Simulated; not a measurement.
# IrN6C6H3, PBE: a self-consistent calculation at fixed positions

Program: an electronic-structure code (development build), plane waves with its own PAW datasets. The cell is disordered. It was generated, and needn't be a real material.

## Input

Lengths are in Å, energies in eV and positions fractional. Keys for the starting density, mixing and convergence are left out.

```yaml
crystal:
  lattice:
    - [6.313237, 0.004234, 0.953947]
    - [-0.156754, 5.903471, -0.975863]
    - [0.582216, -1.173261, 6.256926]
  atoms:
    - { symbol: Ir, position: [0.158068, 0.792532, 0.309373] }
    - { symbol: "N", position: [0.901187, 0.389916, 0.106281] }
    - { symbol: "N", position: [0.249415, 0.217885, 0.682938] }
    - { symbol: "N", position: [0.945382, 0.975407, 0.027684] }
    - { symbol: "N", position: [0.434106, 0.463771, 0.478894] }
    - { symbol: "N", position: [0.619713, 0.493347, 0.778644] }
    - { symbol: "N", position: [0.543933, 0.95969, 0.936799] }
    - { symbol: C, position: [0.701162, 0.755681, 0.541661] }
    - { symbol: C, position: [0.998488, 0.591116, 0.728132] }
    - { symbol: C, position: [0.866231, 0.124467, 0.736749] }
    - { symbol: C, position: [0.116917, 0.3013, 0.338132] }
    - { symbol: C, position: [0.741438, 0.17193, 0.416076] }
    - { symbol: C, position: [0.642164, 0.772498, 0.182013] }
    - { symbol: H, position: [0.360821, 0.246308, 0.966769] }
    - { symbol: H, position: [0.545636, 0.13119, 0.710565] }
    - { symbol: H, position: [0.416658, 0.130979, 0.269903] }
kpoints:
  mp_grid: { grid: [3, 3, 3], shift: [0.0, 0.0, 0.5] }
magnetization:
  spin_polarized: false
scf:
  occupations: { method: fermi_dirac }
  lower_state_search: "off"
hamiltonian:
  pseudopotentials: { kind: paw }
  xc: pbe
basis:
  ecutwfc: 420
```

## Result

- Free energy: -15723.6112 eV per cell, -982.7257 eV per atom (its zero depends on the PAW datasets)
- Energy extrapolated to zero smearing: -15723.3925 eV per cell
- Valence electrons: 74
- k-points at the start of the run: 14
- Spin: not polarised

Electrons near each atom are the smooth valence density's integral over a sphere (radii in Å: Ir 1.40, N 1.02, C 1.06, H 0.66). The spheres may overlap, only waves up to 11 Å⁻¹ are summed, and the values aren't ionic charges.

| Atom | Electrons |
|---|---|
| Ir 1 | 15.14 |
| N 2 | 4.07 |
| N 3 | 4.09 |
| N 4 | 4.09 |
| N 5 | 4.08 |
| N 6 | 4.09 |
| N 7 | 4.13 |
| C 8 | 2.86 |
| C 9 | 2.81 |
| C 10 | 2.86 |
| C 11 | 2.89 |
| C 12 | 2.87 |
| C 13 | 2.85 |
| H 14 | 0.39 |
| H 15 | 0.40 |
| H 16 | 0.39 |

Long-wave Fourier components of the smooth valence density, as its integral over the cell times exp(-iG·r), in electrons:

| h k l | d, Å | Re | Im |
|---|---|---|---|
| 1 0 0 | 6.201 | 6.96 | -1.51 |
| 0 0 1 | 5.839 | -5.40 | -7.33 |
| 0 1 0 | 5.619 | 2.98 | 5.25 |
| 0 1 -1 | 4.988 | -6.52 | 2.90 |
| 1 0 1 | 4.854 | -8.31 | -0.93 |
| 1 -1 1 | 4.253 | -6.28 | 13.1 |
| 1 1 0 | 4.237 | 6.56 | 1.73 |
| 1 -1 0 | 4.094 | -0.85 | -2.74 |
| 1 0 -1 | 3.828 | 10.2 | 15.8 |
| 1 1 -1 | 3.601 | -6.75 | 4.86 |
| 0 1 1 | 3.496 | 16.0 | -4.15 |
| 1 1 1 | 3.280 | -3.69 | -13.6 |
| 2 0 0 | 3.100 | -0.16 | -9.54 |
| 0 1 -2 | 3.051 | 7.36 | -7.01 |

This state isn't known to be the ground state.
